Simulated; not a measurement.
# F6AuCs2, r2SCAN: a self-consistent calculation at fixed positions

Program: an electronic-structure code (development build), plane waves with its own PAW datasets. The cell is a known structure type with other elements put in, then strained and with its atoms displaced. It was generated, and needn't be a real material.

## Input

Lengths are in Å, energies in eV and positions fractional. Keys for the starting density, mixing and convergence are left out.

```yaml
crystal:
  lattice:
    - [0.097485, 4.550137, 4.717449]
    - [4.528634, 0.063992, 4.750942]
    - [4.458329, 4.513325, 0.134297]
  atoms:
    - { symbol: F, position: [0.782198, 0.193672, 0.227882] }
    - { symbol: F, position: [0.219122, 0.774923, 0.209477] }
    - { symbol: F, position: [0.206936, 0.798638, 0.781085] }
    - { symbol: F, position: [0.794462, 0.211944, 0.768991] }
    - { symbol: F, position: [0.214158, 0.210733, 0.783389] }
    - { symbol: F, position: [0.793052, 0.790021, 0.21183] }
    - { symbol: Au, position: [0.995781, 0.018387, 0.981328] }
    - { symbol: Cs, position: [0.261199, 0.245319, 0.24569] }
    - { symbol: Cs, position: [0.752216, 0.734527, 0.760849] }
kpoints:
  mp_grid: { grid: [4, 4, 4], shift: [0.5, 0.5, 0.5] }
magnetization:
  spin_polarized: false
scf:
  occupations: { method: fermi_dirac }
  lower_state_search: "off"
hamiltonian:
  pseudopotentials: { kind: paw }
  xc: r2scan
basis:
  ecutwfc: 500
```

## Result

- Free energy: -29394.1367 eV per cell, -3266.0152 eV per atom (its zero depends on the PAW datasets)
- Energy extrapolated to zero smearing: -29394.0520 eV per cell
- Valence electrons: 79
- k-points at the start of the run: 32
- Spin: not polarised

Electrons near each atom are the smooth valence density's integral over a sphere (radii in Å: F 0.96, Au 1.40, Cs 1.40). The spheres may overlap, only waves up to 11 Å⁻¹ are summed, and the values aren't ionic charges.

| Atom | Electrons |
|---|---|
| F 1 | 6.74 |
| F 2 | 6.69 |
| F 3 | 6.75 |
| F 4 | 6.77 |
| F 5 | 6.75 |
| F 6 | 6.71 |
| Au 7 | 18.79 |
| Cs 8 | 6.69 |
| Cs 9 | 6.68 |

Long-wave Fourier components of the smooth valence density, as its integral over the cell times exp(-iG·r), in electrons:

| h k l | d, Å | Re | Im |
|---|---|---|---|
| 1 1 1 | 5.348 | 25.7 | 0.68 |
| 0 1 0 | 5.250 | 25.1 | -1.56 |
| 1 0 0 | 5.198 | 24.5 | 0.31 |
| 0 0 1 | 5.145 | 23.4 | 1.87 |
| 1 1 0 | 4.664 | 18.2 | -0.54 |
| 1 0 1 | 4.499 | 17.8 | 2.45 |
| 0 1 1 | 4.442 | 18.4 | 1.16 |
| 1 2 1 | 3.277 | 11.2 | 0.23 |
| 2 1 1 | 3.274 | 10.4 | 1.19 |
| 0 1 -1 | 3.203 | 8.90 | -1.16 |
| 1 1 2 | 3.170 | 9.28 | 0.25 |
| 1 0 -1 | 3.159 | 9.27 | -2.72 |
| 1 -1 0 | 3.152 | 9.95 | 1.52 |
| 2 2 1 | 2.839 | 9.46 | 0.09 |

This state isn't known to be the ground state.
